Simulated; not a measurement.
# Zr4Tb2S8, a composed functional: a self-consistent calculation at fixed positions

Program: an electronic-structure code (development build), plane waves with its own PAW datasets. The cell is a known structure type with other elements put in, at an estimated volume. It was generated, and needn't be a real material.

## Input

Lengths are in Å, energies in eV and positions fractional. Keys for the starting density, mixing and convergence are left out.

```yaml
crystal:
  lattice:
    - [0.0, 5.364142, 5.364142]
    - [5.364142, 0.0, 5.364142]
    - [5.364142, 5.364142, 0.0]
  atoms:
    - { symbol: Zr, position: [0.625, 0.625, 0.625] }
    - { symbol: Zr, position: [0.125, 0.625, 0.625] }
    - { symbol: Zr, position: [0.625, 0.625, 0.125] }
    - { symbol: Zr, position: [0.625, 0.125, 0.625] }
    - { symbol: Tb, position: [0.0, 0.0, 0.0] }
    - { symbol: Tb, position: [0.25, 0.25, 0.25] }
    - { symbol: S, position: [0.375, 0.375, 0.375] }
    - { symbol: S, position: [0.375, 0.875, 0.875] }
    - { symbol: S, position: [0.375, 0.375, 0.875] }
    - { symbol: S, position: [0.875, 0.375, 0.875] }
    - { symbol: S, position: [0.875, 0.375, 0.375] }
    - { symbol: S, position: [0.875, 0.875, 0.875] }
    - { symbol: S, position: [0.375, 0.875, 0.375] }
    - { symbol: S, position: [0.875, 0.875, 0.375] }
kpoints:
  mp_grid: { grid: [3, 3, 3], shift: [0.0, 0.0, 0.0] }
magnetization:
  spin_polarized: false
scf:
  occupations: { method: gaussian, width: 0.0178 }
  lower_state_search: "off"
hamiltonian:
  pseudopotentials: { kind: paw }
  xc: { exchange: { rpw86: 0.59, b88: 0.41 }, correlation: lda }
basis:
  ecutwfc: 420
```

## Result

- Free energy: -44605.6439 eV per cell, -3186.1174 eV per atom (its zero depends on the PAW datasets)
- Energy extrapolated to zero smearing: -44605.6363 eV per cell
- Valence electrons: 134
- k-points at the start of the run: 4
- Spin: not polarised

Electrons near each atom are the smooth valence density's integral over a sphere (radii in Å: Zr 1.40, Tb 1.40, S 1.32). The spheres may overlap, only waves up to 11 Å⁻¹ are summed, and the values aren't ionic charges.

| Atom | Electrons |
|---|---|
| Zr 1 | 9.92 |
| Zr 2 | 9.92 |
| Zr 3 | 9.92 |
| Zr 4 | 9.92 |
| Tb 5 | 17.57 |
| Tb 6 | 17.57 |
| S 7 | 5.66 |
| S 8 | 5.66 |
| S 9 | 5.66 |
| S 10 | 5.66 |
| S 11 | 5.66 |
| S 12 | 5.66 |
| S 13 | 5.66 |
| S 14 | 5.66 |

Long-wave Fourier components of the smooth valence density, as its integral over the cell times exp(-iG·r), in electrons:

| h k l | d, Å | Re | Im |
|---|---|---|---|
| 0 0 1 | 6.194 | 2.64 | -2.64 |
| 0 1 0 | 6.194 | 2.64 | -2.64 |
| 1 0 0 | 6.194 | 2.64 | -2.64 |
| 1 1 1 | 6.194 | 2.64 | 2.64 |
| 1 2 1 | 3.793 | 27.2 | 0.00 |
| 2 1 1 | 3.793 | 27.2 | 0.00 |
| 0 1 -1 | 3.793 | 27.2 | 0.00 |
| 1 0 -1 | 3.793 | 27.2 | 0.00 |
| 1 1 2 | 3.793 | 27.2 | 0.00 |
| 1 -1 0 | 3.793 | 27.2 | 0.00 |
| 0 1 2 | 3.235 | 21.5 | 21.5 |
| 0 2 1 | 3.235 | 21.5 | 21.5 |
| 1 0 2 | 3.235 | 21.5 | 21.5 |
| 1 1 -1 | 3.235 | 21.5 | -21.5 |

A later search on this cell and these settings reached a state 45 meV per atom lower, so the state above isn't the ground state.
